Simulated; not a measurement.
# SnAs, PBE: a self-consistent calculation at fixed positions

Program: an electronic-structure code (development build), plane waves with its own PAW datasets. The cell is a known structure type with other elements put in, then strained and with its atoms displaced. It was generated, and needn't be a real material.

## Input

Lengths are in Å, energies in eV and positions fractional. Keys for the starting density, mixing and convergence are left out.

```yaml
crystal:
  lattice:
    - [-0.025648, 2.72891, 2.915471]
    - [2.967161, -0.090317, 2.980139]
    - [2.94569, 2.772107, -0.068845]
  atoms:
    - { symbol: Sn, position: [0.00275, 0.995386, 0.017071] }
    - { symbol: As, position: [0.253016, 0.239476, 0.256755] }
kpoints:
  mp_grid: { grid: [5, 5, 5], shift: [0.0, 0.5, 0.5] }
magnetization:
  spin_polarized: false
scf:
  occupations: { method: fermi_dirac }
  lower_state_search: "off"
hamiltonian:
  pseudopotentials: { kind: paw }
  xc: pbe
basis:
  ecutwfc: 420
```

## Result

- Free energy: -10879.1807 eV per cell, -5439.5903 eV per atom (its zero depends on the PAW datasets)
- Energy extrapolated to zero smearing: -10879.1523 eV per cell
- Valence electrons: 29
- k-points at the start of the run: 63
- Spin: not polarised

Electrons near each atom are the smooth valence density's integral over a sphere (radii in Å: Sn 1.40, As 1.40). The spheres may overlap, only waves up to 11 Å⁻¹ are summed, and the values aren't ionic charges.

| Atom | Electrons |
|---|---|
| Sn 1 | 12.52 |
| As 2 | 14.37 |

Long-wave Fourier components of the smooth valence density, as its integral over the cell times exp(-iG·r), in electrons:

| h k l | d, Å | Re | Im |
|---|---|---|---|
| 0 1 0 | 3.432 | 9.76 | -10.6 |
| 0 0 1 | 3.397 | 8.47 | -11.8 |
| 1 0 0 | 3.329 | 8.64 | -10.9 |
| 1 1 1 | 3.289 | 8.67 | 9.85 |
| 1 1 0 | 2.980 | -1.91 | -0.37 |
| 0 1 1 | 2.969 | -1.97 | -0.87 |
| 1 0 1 | 2.793 | -1.99 | -0.36 |
| 1 0 -1 | 2.105 | 13.1 | 0.68 |
| 1 2 1 | 2.101 | 13.1 | 0.16 |
| 0 1 -1 | 2.087 | 12.9 | 1.56 |
| 1 -1 0 | 2.051 | 12.7 | -0.87 |
| 1 1 2 | 2.018 | 12.4 | -1.34 |
| 2 1 1 | 1.992 | 12.3 | -0.69 |
| 1 2 0 | 1.811 | 3.77 | 6.53 |

This state isn't known to be the ground state.
